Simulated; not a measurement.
# Ru4Tb2, PBE: a self-consistent calculation at fixed positions

Program: an electronic-structure code (development build), plane waves with its own PAW datasets. The cell is disordered. It was generated, and needn't be a real material.

## Input

Lengths are in Å, energies in eV and positions fractional. Keys for the starting density, mixing and convergence are left out.

```yaml
crystal:
  lattice:
    - [5.382446, 0.088601, 0.456175]
    - [-0.003586, 4.165212, 0.017262]
    - [0.76847, 0.236037, 5.293845]
  atoms:
    - { symbol: Ru, position: [0.583371, 0.570784, 0.367661] }
    - { symbol: Ru, position: [0.806637, 0.078011, 0.18014] }
    - { symbol: Ru, position: [0.828211, 0.801048, 0.770381] }
    - { symbol: Ru, position: [0.230281, 0.810442, 0.156741] }
    - { symbol: Tb, position: [0.481921, 0.312785, 0.868484] }
    - { symbol: Tb, position: [0.101314, 0.302011, 0.50266] }
kpoints:
  mp_grid: { grid: [4, 4, 4], shift: [0.0, 0.0, 0.0] }
magnetization:
  spin_polarized: false
scf:
  occupations: { method: fermi_dirac }
  lower_state_search: "off"
hamiltonian:
  pseudopotentials: { kind: paw }
  xc: pbe
basis:
  ecutwfc: 420
```

## Result

- Free energy: -43389.7294 eV per cell, -7231.6216 eV per atom (its zero depends on the PAW datasets)
- Energy extrapolated to zero smearing: -43389.0320 eV per cell
- Valence electrons: 102
- k-points at the start of the run: 36
- Spin: not polarised

Electrons near each atom are the smooth valence density's integral over a sphere (radii in Å: Ru 1.40, Tb 1.40). The spheres may overlap, only waves up to 11 Å⁻¹ are summed, and the values aren't ionic charges.

| Atom | Electrons |
|---|---|
| Ru 1 | 15.21 |
| Ru 2 | 15.25 |
| Ru 3 | 15.11 |
| Ru 4 | 15.19 |
| Tb 5 | 17.19 |
| Tb 6 | 17.19 |

Long-wave Fourier components of the smooth valence density, as its integral over the cell times exp(-iG·r), in electrons:

| h k l | d, Å | Re | Im |
|---|---|---|---|
| 1 0 0 | 5.261 | -1.94 | 6.67 |
| 0 0 1 | 5.209 | 0.72 | -8.06 |
| 1 0 1 | 4.209 | -15.4 | 0.96 |
| 0 1 0 | 4.160 | -2.01 | -4.34 |
| 1 0 -1 | 3.342 | -5.46 | 4.32 |
| 0 1 1 | 3.326 | 19.4 | 0.62 |
| 1 1 0 | 3.272 | 9.91 | 8.09 |
| 1 -1 0 | 3.255 | 19.8 | 3.64 |
| 0 1 -1 | 3.181 | 7.63 | 10.2 |
| 1 1 1 | 3.022 | -1.84 | -0.87 |
| 1 -1 1 | 2.900 | 2.80 | -1.51 |
| 1 -1 -1 | 2.639 | -20.5 | -27.6 |
| 2 0 0 | 2.631 | -1.82 | -4.50 |
| 0 0 2 | 2.604 | -7.98 | 6.29 |

This state isn't known to be the ground state.
